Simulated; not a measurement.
# Sc3Mg3Tl3, PBE: a self-consistent calculation at fixed positions

Program: an electronic-structure code (development build), plane waves with its own PAW datasets. The cell is a known structure type with other elements put in, then strained and with its atoms displaced. It was generated, and needn't be a real material.

## Input

Lengths are in Å, energies in eV and positions fractional. Keys for the starting density, mixing and convergence are left out.

```yaml
crystal:
  lattice:
    - [7.475322, -0.054165, 0.321761]
    - [-3.784569, 6.215909, 0.0284]
    - [0.196788, 0.133672, 4.499084]
  atoms:
    - { symbol: Sc, position: [0.415562, 0.985532, 0.970757] }
    - { symbol: Sc, position: [0.590377, 0.62088, 0.998118] }
    - { symbol: Sc, position: [0.993177, 0.415818, 0.998812] }
    - { symbol: Mg, position: [0.768637, 0.013511, 0.506315] }
    - { symbol: Mg, position: [0.262465, 0.231412, 0.465196] }
    - { symbol: Mg, position: [0.014939, 0.768137, 0.460962] }
    - { symbol: Tl, position: [0.992054, 0.969595, 0.02693] }
    - { symbol: Tl, position: [0.630936, 0.306409, 0.556869] }
    - { symbol: Tl, position: [0.34841, 0.665242, 0.502468] }
kpoints:
  mp_grid: { grid: [3, 3, 4], shift: [0.5, 0.0, 0.5] }
magnetization:
  spin_polarized: false
scf:
  occupations: { method: cold, width: 0.0208 }
  lower_state_search: "off"
hamiltonian:
  pseudopotentials: { kind: paw }
  xc: pbe
basis:
  ecutwfc: 420
```

## Result

- Free energy: -46511.6103 eV per cell, -5167.9567 eV per atom (its zero depends on the PAW datasets)
- Energy extrapolated to zero smearing: -46511.6104 eV per cell
- Valence electrons: 102
- k-points at the start of the run: 18
- Spin: not polarised

Electrons near each atom are the smooth valence density's integral over a sphere (radii in Å: Sc 1.40, Mg 1.40, Tl 1.40). The spheres may overlap, only waves up to 11 Å⁻¹ are summed, and the values aren't ionic charges.

| Atom | Electrons |
|---|---|
| Sc 1 | 9.48 |
| Sc 2 | 9.44 |
| Sc 3 | 9.30 |
| Mg 4 | 9.06 |
| Mg 5 | 9.07 |
| Mg 6 | 9.09 |
| Tl 7 | 11.61 |
| Tl 8 | 11.55 |
| Tl 9 | 11.52 |

Long-wave Fourier components of the smooth valence density, as its integral over the cell times exp(-iG·r), in electrons:

| h k l | d, Å | Re | Im |
|---|---|---|---|
| 1 -1 0 | 6.436 | 3.14 | -0.92 |
| 1 0 0 | 6.330 | -0.30 | -0.54 |
| 0 1 0 | 6.180 | 6.85 | 3.08 |
| 0 0 1 | 4.480 | -9.02 | 0.08 |
| 1 0 1 | 3.854 | 2.44 | -3.87 |
| 1 -1 1 | 3.754 | 2.07 | -4.56 |
| 0 1 1 | 3.738 | 4.43 | 3.14 |
| 2 -1 0 | 3.727 | 5.32 | -2.18 |
| 1 -2 0 | 3.635 | 11.6 | -5.23 |
| 1 -1 -1 | 3.604 | 1.19 | 6.77 |
| 1 1 0 | 3.577 | 9.09 | 4.06 |
| 0 1 -1 | 3.526 | -1.89 | 5.61 |
| 1 0 -1 | 3.487 | 8.50 | 8.71 |
| 2 -2 0 | 3.218 | 3.99 | -2.11 |

This state isn't known to be the ground state.
